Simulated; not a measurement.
# Sr2Cr2O8, r2SCAN: a self-consistent calculation at fixed positions

Program: an electronic-structure code (development build), plane waves with its own PAW datasets. The cell is strained, with displaced atoms. It was generated, and needn't be a real material.

## Input

Lengths are in Å, energies in eV and positions fractional. Keys for the starting density, mixing and convergence are left out.

```yaml
crystal:
  lattice:
    - [-0.001056, 4.984756, 0.006243]
    - [4.995887, -0.001056, 0.006539]
    - [2.489624, 2.484411, -5.922669]
  atoms:
    - { symbol: Sr, position: [0.870086, 0.620307, 0.760712] }
    - { symbol: Sr, position: [0.123629, 0.376867, 0.24688] }
    - { symbol: Cr, position: [0.372253, 0.117502, 0.743774] }
    - { symbol: Cr, position: [0.629272, 0.8731, 0.249186] }
    - { symbol: O, position: [0.16108, 0.277064, 0.912841] }
    - { symbol: O, position: [0.777338, 0.936827, 0.415572] }
    - { symbol: O, position: [0.425113, 0.806498, 0.916119] }
    - { symbol: O, position: [0.313816, 0.654571, 0.408651] }
    - { symbol: O, position: [0.848161, 0.724249, 0.086036] }
    - { symbol: O, position: [0.213227, 0.062786, 0.588883] }
    - { symbol: O, position: [0.555802, 0.188643, 0.095599] }
    - { symbol: O, position: [0.693797, 0.33752, 0.593674] }
kpoints:
  mp_grid: { grid: [4, 4, 3], shift: [0.0, 0.0, 0.5] }
magnetization:
  spin_polarized: false
scf:
  occupations: { method: fermi_dirac }
  lower_state_search: "off"
hamiltonian:
  pseudopotentials: { kind: paw }
  xc: r2scan
basis:
  ecutwfc: 500
```

## Result

- Free energy: -18432.8080 eV per cell, -1536.0673 eV per atom (its zero depends on the PAW datasets)
- Energy extrapolated to zero smearing: -18432.8080 eV per cell
- Valence electrons: 96
- k-points at the start of the run: 26
- Spin: not polarised

Electrons near each atom are the smooth valence density's integral over a sphere (radii in Å: Sr 1.40, Cr 1.40, O 0.95). The spheres may overlap, only waves up to 11 Å⁻¹ are summed, and the values aren't ionic charges.

| Atom | Electrons |
|---|---|
| Sr 1 | 8.17 |
| Sr 2 | 8.20 |
| Cr 3 | 16.44 |
| Cr 4 | 16.46 |
| O 5 | 5.71 |
| O 6 | 5.72 |
| O 7 | 5.74 |
| O 8 | 5.73 |
| O 9 | 5.77 |
| O 10 | 5.77 |
| O 11 | 5.73 |
| O 12 | 5.72 |

Long-wave Fourier components of the smooth valence density, as its integral over the cell times exp(-iG·r), in electrons:

| h k l | d, Å | Re | Im |
|---|---|---|---|
| 0 0 1 | 5.929 | 0.38 | -0.14 |
| 0 1 0 | 4.608 | 12.5 | 0.30 |
| 0 1 1 | 4.600 | 10.9 | 1.21 |
| 1 0 0 | 4.599 | -11.7 | -0.34 |
| 1 0 1 | 4.591 | 12.3 | 0.03 |
| 1 -1 0 | 3.529 | 0.06 | -0.05 |
| 1 1 1 | 3.528 | 0.60 | 0.60 |
| 0 1 -1 | 3.104 | -14.5 | 0.40 |
| 1 0 -1 | 3.101 | -13.3 | -0.62 |
| 0 1 2 | 3.096 | -14.6 | -0.97 |
| 1 0 2 | 3.093 | 13.2 | 0.25 |
| 1 1 0 | 3.037 | -28.6 | -0.47 |
| 1 -1 1 | 3.033 | 29.3 | -0.95 |
| 1 -1 -1 | 3.033 | -28.7 | -0.07 |

This state isn't known to be the ground state.
